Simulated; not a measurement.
# Li2Pd2Sr, r2SCAN: a self-consistent calculation at fixed positions

Program: an electronic-structure code (development build), plane waves with its own PAW datasets. The cell is a known structure type with other elements put in, then strained and with its atoms displaced. It was generated, and needn't be a real material.

## Input

Lengths are in Å, energies in eV and positions fractional. Keys for the starting density, mixing and convergence are left out.

```yaml
crystal:
  lattice:
    - [-0.032426, 3.985313, -0.0146]
    - [4.060247, -0.032426, -0.029748]
    - [2.047996, 1.993173, -4.603971]
  atoms:
    - { symbol: Li, position: [0.398059, 0.389274, 0.224274] }
    - { symbol: Li, position: [0.613178, 0.612212, 0.77313] }
    - { symbol: Pd, position: [0.75556, 0.257485, 0.493767] }
    - { symbol: Pd, position: [0.261432, 0.75302, 0.500826] }
    - { symbol: Sr, position: [0.999116, 0.00433, 0.998007] }
kpoints:
  mp_grid: { grid: [5, 5, 4], shift: [0.0, 0.0, 0.0] }
magnetization:
  spin_polarized: false
scf:
  occupations: { method: fermi_dirac }
  lower_state_search: "off"
hamiltonian:
  pseudopotentials: { kind: paw }
  xc: r2scan
basis:
  ecutwfc: 500
```

## Result

- Free energy: -17937.2626 eV per cell, -3587.4525 eV per atom (its zero depends on the PAW datasets)
- Energy extrapolated to zero smearing: -17937.2444 eV per cell
- Valence electrons: 52
- k-points at the start of the run: 51
- Spin: not polarised

Electrons near each atom are the smooth valence density's integral over a sphere (radii in Å: Li 1.40, Pd 1.40, Sr 1.40). The spheres may overlap, only waves up to 11 Å⁻¹ are summed, and the values aren't ionic charges.

| Atom | Electrons |
|---|---|
| Li 1 | 3.55 |
| Li 2 | 3.53 |
| Pd 3 | 17.48 |
| Pd 4 | 17.48 |
| Sr 5 | 8.23 |

Long-wave Fourier components of the smooth valence density, as its integral over the cell times exp(-iG·r), in electrons:

| h k l | d, Å | Re | Im |
|---|---|---|---|
| 0 0 1 | 4.581 | -22.3 | -0.42 |
| 0 1 1 | 3.732 | 2.44 | -0.09 |
| 0 1 0 | 3.691 | 2.20 | -0.13 |
| 1 0 1 | 3.664 | 3.77 | 0.14 |
| 1 0 0 | 3.644 | 1.98 | 0.17 |
| 1 -1 0 | 2.867 | -14.5 | 0.49 |
| 1 1 1 | 2.821 | -14.2 | 1.39 |
| 0 1 2 | 2.458 | 5.94 | 0.02 |
| 1 -1 -1 | 2.436 | 23.1 | -0.66 |
| 1 0 2 | 2.433 | 4.16 | 0.09 |
| 1 -1 1 | 2.425 | 22.8 | 0.09 |
| 0 1 -1 | 2.423 | 5.90 | -0.19 |
| 1 1 2 | 2.419 | 22.7 | -0.99 |
| 1 0 -1 | 2.415 | 5.06 | -0.10 |

This state isn't known to be the ground state.
